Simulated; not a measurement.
# S2Na2RbCs, r2SCAN: a self-consistent calculation at fixed positions

Program: an electronic-structure code (development build), plane waves with its own PAW datasets. The cell is a crystal's, with a point defect. It was generated, and needn't be a real material.

## Input

Lengths are in Å, energies in eV and positions fractional. Keys for the starting density, mixing and convergence are left out.

```yaml
crystal:
  lattice:
    - [4.747657, 0.050607, -0.067078]
    - [0.050607, 4.515786, 0.119163]
    - [-0.109307, 0.194181, 7.616869]
  atoms:
    - { symbol: S, position: [0.226314, 0.266087, 0.197932] }
    - { symbol: S, position: [0.784698, 0.800381, 0.763784] }
    - { symbol: Na, position: [0.752703, 0.179914, 0.005422] }
    - { symbol: Na, position: [0.247992, 0.771568, 0.003207] }
    - { symbol: Rb, position: [0.241874, 0.195981, 0.651295] }
    - { symbol: Cs, position: [0.666317, 0.698311, 0.343623] }
kpoints:
  mp_grid: { grid: [4, 4, 3], shift: [0.0, 0.0, 0.5] }
magnetization:
  spin_polarized: false
scf:
  occupations: { method: fermi_dirac, width: 0.0346 }
  lower_state_search: "off"
hamiltonian:
  pseudopotentials: { kind: paw }
  xc: r2scan
basis:
  ecutwfc: 500
```

## Result

- Free energy: -13759.5970 eV per cell, -2293.2662 eV per atom (its zero depends on the PAW datasets)
- Energy extrapolated to zero smearing: -13759.5970 eV per cell
- Valence electrons: 48
- k-points at the start of the run: 26
- Spin: not polarised

Electrons near each atom are the smooth valence density's integral over a sphere (radii in Å: S 1.32, Na 1.40, Rb 1.40, Cs 1.40). The spheres may overlap, only waves up to 11 Å⁻¹ are summed, and the values aren't ionic charges.

| Atom | Electrons |
|---|---|
| S 1 | 5.36 |
| S 2 | 5.33 |
| Na 3 | 8.37 |
| Na 4 | 8.36 |
| Rb 5 | 7.50 |
| Cs 6 | 6.73 |

Long-wave Fourier components of the smooth valence density, as its integral over the cell times exp(-iG·r), in electrons:

| h k l | d, Å | Re | Im |
|---|---|---|---|
| 0 0 1 | 7.607 | 10.5 | 0.01 |
| 1 0 0 | 4.745 | -0.51 | -1.51 |
| 0 1 0 | 4.510 | 5.55 | -0.28 |
| 1 0 -1 | 4.080 | 1.45 | -2.51 |
| 1 0 1 | 3.974 | 1.88 | 2.50 |
| 0 1 1 | 3.972 | 4.07 | 4.53 |
| 0 0 2 | 3.803 | 4.13 | -3.48 |
| 0 1 -1 | 3.794 | 3.50 | -3.68 |
| 1 1 0 | 3.307 | 0.52 | -0.97 |
| 1 -1 0 | 3.232 | 0.88 | 2.48 |
| 1 1 1 | 3.053 | 13.1 | 2.67 |
| 1 -1 -1 | 3.038 | -17.5 | 1.24 |
| 1 1 -1 | 3.013 | 17.1 | 5.76 |
| 1 0 -2 | 3.011 | 8.16 | 1.59 |

This state isn't known to be the ground state.
